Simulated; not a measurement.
# Tb2, r2SCAN: a self-consistent calculation at fixed positions

Program: an electronic-structure code (development build), plane waves with its own PAW datasets. The cell is a known structure type with other elements put in, at an estimated volume. It was generated, and needn't be a real material.

## Input

Lengths are in Å, energies in eV and positions fractional. Keys for the starting density, mixing and convergence are left out.

```yaml
crystal:
  lattice:
    - [1.734132, 3.003602, 0.0]
    - [-1.734132, 3.003602, 0.0]
    - [0.0, 0.0, 5.663248]
  atoms:
    - { symbol: Tb, position: [0.33333, 0.33334, 0.25] }
    - { symbol: Tb, position: [0.66666, 0.66667, 0.75] }
kpoints:
  mp_grid: { grid: [6, 6, 3], shift: [0.0, 0.0, 0.5] }
magnetization:
  spin_polarized: false
scf:
  occupations: { method: fermi_dirac }
  lower_state_search: standard
hamiltonian:
  pseudopotentials: { kind: paw }
  xc: r2scan
basis:
  ecutwfc: 500
```

## Result

- Free energy: -19902.2978 eV per cell, -9951.1489 eV per atom (its zero depends on the PAW datasets)
- Energy extrapolated to zero smearing: -19902.1628 eV per cell
- Valence electrons: 38
- k-points at the start of the run: 56 (the crystal's symmetry wasn't imposed)
- Spin: not polarised

Electrons near each atom are the smooth valence density's integral over a sphere (radii in Å: Tb 1.40). The spheres may overlap, only waves up to 11 Å⁻¹ are summed, and the values aren't ionic charges.

| Atom | Electrons |
|---|---|
| Tb 1 | 16.89 |
| Tb 2 | 16.89 |

Long-wave Fourier components of the smooth valence density, as its integral over the cell times exp(-iG·r), in electrons:

| h k l | d, Å | Re | Im |
|---|---|---|---|
| 0 1 0 | 3.004 | -11.5 | 0.00 |
| 1 0 0 | 3.004 | -11.5 | 0.00 |
| 1 1 0 | 3.004 | -11.5 | 0.00 |
| 0 0 2 | 2.832 | -22.0 | 0.00 |
| 0 1 1 | 2.654 | -18.1 | 0.00 |
| 0 1 -1 | 2.654 | 18.1 | 0.00 |
| 1 0 1 | 2.654 | -18.1 | 0.00 |
| 1 0 -1 | 2.654 | 18.1 | 0.00 |
| 1 1 1 | 2.654 | 18.1 | 0.00 |
| 1 1 -1 | 2.654 | -18.1 | 0.00 |
| 0 1 2 | 2.060 | 8.11 | 0.00 |
| 0 1 -2 | 2.060 | 8.11 | 0.00 |
| 1 0 2 | 2.060 | 8.10 | 0.00 |
| 1 0 -2 | 2.060 | 8.10 | 0.00 |

This state isn't known to be the ground state.
